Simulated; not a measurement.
# Li2Zn2P2, r2SCAN50: a self-consistent calculation at fixed positions

Program: an electronic-structure code (development build), plane waves with its own PAW datasets. The cell is strained, with displaced atoms. It was generated, and needn't be a real material.

## Input

Lengths are in Å, energies in eV and positions fractional. Keys for the starting density, mixing and convergence are left out.

```yaml
crystal:
  lattice:
    - [-2.967684, 5.765267, 3.106038]
    - [2.959661, 0.043509, 3.010996]
    - [2.936498, 2.833705, 0.066672]
  atoms:
    - { symbol: Li, position: [0.380447, 0.16457, 0.728873] }
    - { symbol: Li, position: [0.891873, 0.678039, 0.728271] }
    - { symbol: Zn, position: [0.168939, 0.376178, 0.275775] }
    - { symbol: Zn, position: [0.664178, 0.95661, 0.201687] }
    - { symbol: P, position: [0.978661, 0.031936, 0.985152] }
    - { symbol: P, position: [0.497328, 0.489781, 0.963239] }
kpoints:
  mp_grid: { grid: [2, 3, 3], shift: [0, 0, 0] }
magnetization:
  spin_polarized: false
scf:
  occupations: { method: fermi_dirac }
hamiltonian:
  pseudopotentials: { kind: paw }
  xc: r2scan50
basis:
  ecutwfc: 500
```

## Result

The hybrid ran on the mesh above. Its free energy and density were then corrected to a 3×5×5 mesh, by adding the change that an r2SCAN run showed between the two meshes.

- Free energy: -8576.4593 eV per cell, -1429.4099 eV per atom (its zero depends on the PAW datasets)
- Valence electrons: 40
- k-points at the start of the run: 10
- Spin: not polarised

Electrons near each atom are the smooth valence density's integral over a sphere (radii in Å: Li 1.40, Zn 1.40, P 1.39). The spheres may overlap, only waves up to 11 Å⁻¹ are summed, and the values aren't ionic charges.

| Atom | Electrons |
|---|---|
| Li 1 | 2.93 |
| Li 2 | 2.94 |
| Zn 3 | 11.22 |
| Zn 4 | 11.40 |
| P 5 | 4.71 |
| P 6 | 4.68 |

Long-wave Fourier components of the smooth valence density, as the integral over the cell of the density times exp(-iG·r), in electrons:

| h k l | d, Å | Re | Im |
|---|---|---|---|
| 1 0 0 | 6.864 | -0.19 | 0.20 |
| 0 1 0 | 3.564 | 2.37 | -4.60 |
| 0 1 1 | 3.561 | -0.28 | -1.09 |
| 2 0 0 | 3.432 | -3.63 | -10.9 |
| 1 1 1 | 3.424 | 11.6 | 13.2 |
| 1 0 1 | 3.413 | -2.36 | 3.75 |
| 1 -1 0 | 3.357 | 5.35 | 14.0 |
| 0 0 1 | 3.322 | 5.15 | -12.7 |
| 1 1 0 | 3.000 | -14.0 | 9.58 |
| 1 -1 -1 | 2.950 | -16.9 | 0.82 |
| 2 0 1 | 2.846 | -14.8 | 7.99 |
| 2 1 1 | 2.730 | -0.25 | -0.59 |
| 1 0 -1 | 2.693 | -1.60 | 3.36 |
| 2 -1 0 | 2.661 | 1.99 | -3.29 |

This state isn't known to be the ground state.
